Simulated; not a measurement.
# Cl2As4Cu2, PBE0: a self-consistent calculation at fixed positions

Program: an electronic-structure code (development build), plane waves with its own PAW datasets. The cell is a known structure type with other elements put in, at an estimated volume. It was generated, and needn't be a real material.

## Input

Lengths are in Å, energies in eV and positions fractional. Keys for the starting density, mixing and convergence are left out.

```yaml
crystal:
  lattice:
    - [3.853711, 0.0, 0.0]
    - [0.0, 3.853711, 0.0]
    - [0.0, 0.0, 9.780978]
  atoms:
    - { symbol: Cl, position: [0.25, 0.25, 0.23803] }
    - { symbol: Cl, position: [0.75, 0.75, 0.76197] }
    - { symbol: As, position: [0.75, 0.25, 0.0] }
    - { symbol: As, position: [0.25, 0.75, 0.0] }
    - { symbol: As, position: [0.75, 0.75, 0.34006] }
    - { symbol: As, position: [0.25, 0.25, 0.65994] }
    - { symbol: Cu, position: [0.75, 0.25, 0.5] }
    - { symbol: Cu, position: [0.25, 0.75, 0.5] }
kpoints:
  mp_grid: { grid: [3, 3, 1], shift: [0, 0, 0] }
magnetization:
  spin_polarized: false
scf:
  occupations: { method: fermi_dirac }
hamiltonian:
  pseudopotentials: { kind: paw }
  xc: pbe0
basis:
  ecutwfc: 420
```

## Result

The hybrid ran on the mesh above. Its free energy and density were then corrected to a 5×5×2 mesh, by adding the change that a PBE run showed between the two meshes.

- Free energy: -34833.6645 eV per cell, -4354.2081 eV per atom (its zero depends on the PAW datasets)
- Valence electrons: 112
- k-points at the start of the run: 3
- Spin: not polarised

Electrons near each atom are the smooth valence density's integral over a sphere (radii in Å: Cl 1.28, As 1.40, Cu 1.40). The spheres may overlap, only waves up to 11 Å⁻¹ are summed, and the values aren't ionic charges.

| Atom | Electrons |
|---|---|
| Cl 1 | 6.16 |
| Cl 2 | 6.16 |
| As 3 | 13.69 |
| As 4 | 13.69 |
| As 5 | 13.88 |
| As 6 | 13.88 |
| Cu 7 | 18.69 |
| Cu 8 | 18.69 |

Long-wave Fourier components of the smooth valence density, as its integral over the cell times exp(-iG·r), in electrons:

| h k l | d, Å | Re | Im |
|---|---|---|---|
| 0 0 1 | 9.781 | -22.7 | 0.00 |
| 0 0 2 | 4.891 | 37.7 | 0.00 |
| 0 1 1 | 3.586 | 10.1 | 0.00 |
| 0 1 -1 | 3.586 | -10.1 | 0.00 |
| 1 0 1 | 3.586 | 10.1 | 0.00 |
| 1 0 -1 | 3.586 | -10.1 | 0.00 |
| 0 0 3 | 3.260 | 9.80 | 0.00 |
| 0 1 2 | 3.027 | -19.2 | 0.00 |
| 0 1 -2 | 3.027 | 19.2 | 0.00 |
| 1 0 2 | 3.027 | -19.2 | 0.00 |
| 1 0 -2 | 3.027 | 19.2 | 0.00 |
| 1 1 0 | 2.725 | 21.6 | 0.00 |
| 1 -1 0 | 2.725 | -21.6 | 0.00 |
| 1 1 1 | 2.625 | 0.03 | 0.00 |

This state isn't known to be the ground state.
